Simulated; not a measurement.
# Cl4Be2, PBE: a self-consistent calculation at fixed positions

Program: an electronic-structure code (development build), plane waves with its own PAW datasets. The cell is a slab in vacuum. It was generated, and needn't be a real material.

## Input

Lengths are in Å, energies in eV and positions fractional. Keys for the starting density, mixing and convergence are left out.

```yaml
crystal:
  lattice:
    - [6.341359, 0.0, 0.0]
    - [-2.257286, 4.866851, 0.0]
    - [0.0, 0.0, 20.66060328]
  atoms:
    - { symbol: Cl, position: [0.621928, 0.307816, 0.58858897] }
    - { symbol: Cl, position: [0.082063, 0.025176, 0.54480155] }
    - { symbol: Cl, position: [0.822326, 0.411373, 0.41141103] }
    - { symbol: Cl, position: [0.436655, 0.710172, 0.4919508] }
    - { symbol: Be, position: [0.361486, 0.407993, 0.56757269] }
    - { symbol: Be, position: [0.354897, 0.913201, 0.56629875] }
kpoints:
  mp_grid: { grid: [3, 4, 1], shift: [0.0, 0.0, 0.0] }
magnetization:
  spin_polarized: false
scf:
  occupations: { method: fermi_dirac, width: 0.0145 }
  lower_state_search: "off"
hamiltonian:
  pseudopotentials: { kind: paw }
  xc: pbe
efield:
  axis: 3
  dipole_correction: true
  amplitude: -0.018
basis:
  ecutwfc: 420
```

## Result

- Free energy: -4506.5167 eV per cell, -751.0861 eV per atom (its zero depends on the PAW datasets)
- Energy extrapolated to zero smearing: -4506.5140 eV per cell
- Valence electrons: 32
- k-points at the start of the run: 7
- Spin: not polarised

Electrons near each atom are the smooth valence density's integral over a sphere (radii in Å: Cl 1.28, Be 1.31). The spheres may overlap, only waves up to 11 Å⁻¹ are summed, and the values aren't ionic charges.

| Atom | Electrons |
|---|---|
| Cl 1 | 6.25 |
| Cl 2 | 6.20 |
| Cl 3 | 5.98 |
| Cl 4 | 6.16 |
| Be 5 | 1.98 |
| Be 6 | 1.91 |

Long-wave Fourier components of the smooth valence density, as its integral over the cell times exp(-iG·r), in electrons:

| h k l | d, Å | Re | Im |
|---|---|---|---|
| 0 0 1 | 20.661 | -28.7 | 2.95 |
| 0 0 2 | 10.330 | 20.2 | -5.16 |
| 0 0 3 | 6.887 | -9.71 | 6.21 |
| 1 0 0 | 5.753 | -3.37 | 2.34 |
| 1 0 1 | 5.542 | 5.23 | -3.74 |
| 1 0 -1 | 5.542 | 1.02 | 1.32 |
| 0 0 4 | 5.165 | 0.73 | -6.08 |
| 1 0 2 | 5.026 | -6.13 | 2.14 |
| 1 0 -2 | 5.026 | 1.08 | -5.41 |
| 0 1 0 | 4.867 | -2.54 | -3.67 |
| 1 -1 0 | 4.858 | -2.45 | -4.58 |
| 0 1 1 | 4.737 | 3.37 | 5.34 |
| 0 1 -1 | 4.737 | 0.12 | -0.55 |
| 1 -1 1 | 4.729 | 3.51 | 6.02 |

This state isn't known to be the ground state.
